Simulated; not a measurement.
# OCSF2H2, r2SCAN: a self-consistent calculation at fixed positions

Program: an electronic-structure code (development build), plane waves with its own PAW datasets. The system is an isolated atom, molecule or cluster in a periodic box.

## Input

Lengths are in Å, energies in eV and positions fractional. Keys for the starting density, mixing and convergence are left out.

```yaml
crystal:
  lattice:
    - [13.46208, 0.0, 0.0]
    - [0.0, 11.801921, 0.0]
    - [0.0, 0.0, 11.317763]
  atoms:
    - { symbol: O, position: [0.494447256, 0.432466644, 0.420402807] }
    - { symbol: C, position: [0.444599761, 0.485851627, 0.501651211] }
    - { symbol: S, position: [0.613537682, 0.485047243, 0.411829469] }
    - { symbol: F, position: [0.424462015, 0.605065299, 0.468423716] }
    - { symbol: H, position: [0.48012329, 0.493571502, 0.588170531] }
    - { symbol: F, position: [0.346230899, 0.442648354, 0.522085795] }
    - { symbol: H, position: [0.653769101, 0.394934701, 0.486573708] }
kpoints:
  mp_grid: { grid: [1, 1, 1], shift: [0.0, 0.0, 0.0] }
magnetization:
  spin_polarized: false
scf:
  occupations: { method: fermi_dirac, width: 0.0797 }
  lower_state_search: "off"
hamiltonian:
  pseudopotentials: { kind: paw }
  xc: r2scan
basis:
  ecutwfc: 500
```

## Result

- Free energy: -3374.2164 eV per cell, -482.0309 eV per atom (its zero depends on the PAW datasets)
- Energy extrapolated to zero smearing: -3374.2164 eV per cell
- Valence electrons: 32
- k-points at the start of the run: 1
- Spin: not polarised

Electrons near each atom are the smooth valence density's integral over a sphere (radii in Å: O 0.95, C 1.06, S 1.32, F 0.96, H 0.66). The spheres may overlap, only waves up to 11 Å⁻¹ are summed, and the values aren't ionic charges.

| Atom | Electrons |
|---|---|
| O 1 | 6.00 |
| C 2 | 5.13 |
| S 3 | 5.57 |
| F 4 | 6.76 |
| H 5 | 0.89 |
| F 6 | 6.78 |
| H 7 | 0.66 |

Long-wave Fourier components of the smooth valence density, as its integral over the cell times exp(-iG·r), in electrons:

| h k l | d, Å | Re | Im |
|---|---|---|---|
| 1 0 0 | 13.462 | -25.4 | -6.16 |
| 0 1 0 | 11.802 | -28.3 | -2.01 |
| 0 0 1 | 11.318 | -29.0 | -5.79 |
| 1 1 0 | 8.874 | 23.0 | 6.25 |
| 1 -1 0 | 8.874 | 22.0 | 4.24 |
| 1 0 1 | 8.663 | 25.1 | 11.7 |
| 1 0 -1 | 8.663 | 21.0 | 1.37 |
| 0 1 1 | 8.169 | 25.3 | 6.63 |
| 0 1 -1 | 8.169 | 26.0 | -3.46 |
| 1 1 1 | 6.984 | -22.2 | -11.6 |
| 1 1 -1 | 6.984 | -19.1 | -0.92 |
| 1 -1 1 | 6.984 | -22.3 | -8.63 |
| 1 -1 -1 | 6.984 | -17.4 | -1.33 |
| 2 0 0 | 6.731 | 11.0 | 8.76 |

This state isn't known to be the ground state.
